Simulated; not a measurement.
# ZrTl, PBE: a self-consistent calculation at fixed positions

Program: an electronic-structure code (development build), plane waves with its own PAW datasets. The cell is a known structure type with other elements put in, then strained and with its atoms displaced. It was generated, and needn't be a real material.

## Input

Lengths are in Å, energies in eV and positions fractional. Keys for the starting density, mixing and convergence are left out.

```yaml
crystal:
  lattice:
    - [3.507258, -0.035923, 0.024151]
    - [-0.035923, 3.622804, -0.063415]
    - [0.024151, -0.063415, 3.563387]
  atoms:
    - { symbol: Zr, position: [0.973246, 0.013363, 0.009727] }
    - { symbol: Tl, position: [0.487029, 0.516424, 0.496134] }
kpoints:
  mp_grid: { grid: [5, 5, 5], shift: [0.0, 0.0, 0.5] }
magnetization:
  spin_polarized: false
scf:
  occupations: { method: fermi_dirac }
  lower_state_search: "off"
hamiltonian:
  pseudopotentials: { kind: paw }
  xc: pbe
basis:
  ecutwfc: 420
```

## Result

- Free energy: -15627.8757 eV per cell, -7813.9379 eV per atom (its zero depends on the PAW datasets)
- Energy extrapolated to zero smearing: -15627.8339 eV per cell
- Valence electrons: 25
- k-points at the start of the run: 63
- Spin: not polarised

Electrons near each atom are the smooth valence density's integral over a sphere (radii in Å: Zr 1.40, Tl 1.40). The spheres may overlap, only waves up to 11 Å⁻¹ are summed, and the values aren't ionic charges.

| Atom | Electrons |
|---|---|
| Zr 1 | 9.98 |
| Tl 2 | 11.50 |

Long-wave Fourier components of the smooth valence density, as its integral over the cell times exp(-iG·r), in electrons:

| h k l | d, Å | Re | Im |
|---|---|---|---|
| 0 1 0 | 3.621 | -1.07 | 0.25 |
| 0 0 1 | 3.562 | -1.12 | -0.64 |
| 1 0 0 | 3.506 | -1.17 | 0.51 |
| 0 1 -1 | 2.585 | 10.5 | -0.84 |
| 1 -1 0 | 2.544 | 10.1 | 2.21 |
| 1 0 1 | 2.515 | 10.1 | 1.08 |
| 0 1 1 | 2.496 | 9.96 | -1.09 |
| 1 1 0 | 2.494 | 10.0 | 0.27 |
| 1 0 -1 | 2.482 | 9.82 | 1.34 |
| 1 -1 1 | 2.104 | -0.63 | -0.20 |
| 1 1 -1 | 2.057 | -0.64 | 0.67 |
| 1 -1 -1 | 2.038 | -0.70 | 0.39 |
| 1 1 1 | 2.029 | -0.58 | 0.07 |
| 0 2 0 | 1.810 | 5.61 | -1.07 |

This state isn't known to be the ground state.
